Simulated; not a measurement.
# CoZn15S16, r2SCAN: a self-consistent calculation at fixed positions

Program: an electronic-structure code (development build), plane waves with its own PAW datasets. The cell is a crystal's, with a point defect. It was generated, and needn't be a real material.

## Input

Lengths are in Å, energies in eV and positions fractional. Keys for the starting density, mixing and convergence are left out.

```yaml
crystal:
  lattice:
    - [-5.44536888, 5.44536888, 5.44536888]
    - [5.44536888, -5.44536888, 5.44536888]
    - [5.44536888, 5.44536888, -5.44536888]
  atoms:
    - { symbol: Co, position: [0.0, 0.0, 0.0], spin: 3.0 }
    - { symbol: Zn, position: [0.0, 0.25, 0.75] }
    - { symbol: Zn, position: [0.0, 0.5, 0.5] }
    - { symbol: Zn, position: [0.0, 0.75, 0.25] }
    - { symbol: Zn, position: [0.25, 0.0, 0.75] }
    - { symbol: Zn, position: [0.25, 0.25, 0.5] }
    - { symbol: Zn, position: [0.25, 0.5, 0.25] }
    - { symbol: Zn, position: [0.25, 0.75, 0.0] }
    - { symbol: Zn, position: [0.5, 0.0, 0.5] }
    - { symbol: Zn, position: [0.5, 0.25, 0.25] }
    - { symbol: Zn, position: [0.5, 0.5, 0.0] }
    - { symbol: Zn, position: [0.5, 0.75, 0.75] }
    - { symbol: Zn, position: [0.75, 0.0, 0.25] }
    - { symbol: Zn, position: [0.75, 0.25, 0.0] }
    - { symbol: Zn, position: [0.75, 0.5, 0.75] }
    - { symbol: Zn, position: [0.75, 0.75, 0.5] }
    - { symbol: S, position: [0.25, 0.25, 0.25] }
    - { symbol: S, position: [0.25, 0.5, 0.0] }
    - { symbol: S, position: [0.25, 0.75, 0.75] }
    - { symbol: S, position: [0.25, 0.0, 0.5] }
    - { symbol: S, position: [0.5, 0.25, 0.0] }
    - { symbol: S, position: [0.5, 0.5, 0.75] }
    - { symbol: S, position: [0.5, 0.75, 0.5] }
    - { symbol: S, position: [0.5, 0.0, 0.25] }
    - { symbol: S, position: [0.75, 0.25, 0.75] }
    - { symbol: S, position: [0.75, 0.5, 0.5] }
    - { symbol: S, position: [0.75, 0.75, 0.25] }
    - { symbol: S, position: [0.75, 0.0, 0.0] }
    - { symbol: S, position: [0.0, 0.25, 0.5] }
    - { symbol: S, position: [0.0, 0.5, 0.25] }
    - { symbol: S, position: [0.0, 0.75, 0.0] }
    - { symbol: S, position: [0.0, 0.0, 0.75] }
kpoints:
  mp_grid: { grid: [3, 3, 3], shift: [0.5, 0.5, 0.5] }
magnetization:
  spin_polarized: true
scf:
  occupations: { method: gaussian, width: 0.0391 }
hamiltonian:
  pseudopotentials: { kind: paw }
  xc: r2scan
basis:
  ecutwfc: 500
```

## Result

- Free energy: -69539.8130 eV per cell, -2173.1192 eV per atom (its zero depends on the PAW datasets)
- Energy extrapolated to zero smearing: -69539.8130 eV per cell
- Valence electrons: 293
- k-points at the start of the run: 4
- Spin: collinear

Electrons near each atom are the smooth valence density's integral over a sphere (radii in Å: Co 1.39, Zn 1.40, S 1.32). The spheres may overlap, only waves up to 11 Å⁻¹ are summed, and the values aren't ionic charges. The spin moments are the program's own, from other spheres that don't overlap.

| Atom | Electrons | Spin moment, μB |
|---|---|---|
| Co 1 | 16.28 | 2.43 |
| Zn 2 | 11.36 | 0.00 |
| Zn 3 | 11.36 | 0.00 |
| Zn 4 | 11.36 | 0.00 |
| Zn 5 | 11.36 | 0.00 |
| Zn 6 | 11.36 | 0.00 |
| Zn 7 | 11.36 | 0.00 |
| Zn 8 | 11.36 | 0.00 |
| Zn 9 | 11.36 | 0.00 |
| Zn 10 | 11.36 | 0.00 |
| Zn 11 | 11.36 | 0.00 |
| Zn 12 | 11.36 | 0.00 |
| Zn 13 | 11.36 | 0.00 |
| Zn 14 | 11.36 | 0.00 |
| Zn 15 | 11.36 | 0.00 |
| Zn 16 | 11.36 | 0.00 |
| S 17 | 5.45 | 0.05 |
| S 18 | 5.45 | 0.00 |
| S 19 | 5.45 | 0.00 |
| S 20 | 5.45 | 0.00 |
| S 21 | 5.45 | 0.00 |
| S 22 | 5.45 | 0.00 |
| S 23 | 5.45 | 0.00 |
| S 24 | 5.45 | 0.00 |
| S 25 | 5.45 | 0.00 |
| S 26 | 5.45 | 0.00 |
| S 27 | 5.45 | 0.00 |
| S 28 | 5.45 | 0.05 |
| S 29 | 5.45 | 0.00 |
| S 30 | 5.45 | 0.00 |
| S 31 | 5.45 | 0.05 |
| S 32 | 5.45 | 0.05 |

Long-wave Fourier components of the smooth valence density, as its integral over the cell times exp(-iG·r), in electrons:

| h k l | d, Å | Re | Im |
|---|---|---|---|
| 0 0 1 | 7.701 | 4.85 | 0.00 |
| 0 1 0 | 7.701 | 4.85 | 0.00 |
| 0 1 -1 | 7.701 | 4.85 | 0.00 |
| 1 0 0 | 7.701 | 4.85 | 0.00 |
| 1 0 -1 | 7.701 | 4.85 | 0.00 |
| 1 -1 0 | 7.701 | 4.85 | 0.00 |
| 1 1 -1 | 5.445 | 4.70 | 0.00 |
| 1 -1 1 | 5.445 | 4.70 | 0.00 |
| 1 -1 -1 | 5.445 | 4.70 | 0.00 |
| 0 1 1 | 4.446 | 4.55 | 0.00 |
| 0 1 -2 | 4.446 | 4.55 | 0.00 |
| 0 2 -1 | 4.446 | 4.55 | 0.00 |
| 1 0 1 | 4.446 | 4.55 | 0.00 |
| 1 0 -2 | 4.446 | 4.55 | 0.00 |

This state isn't known to be the ground state.
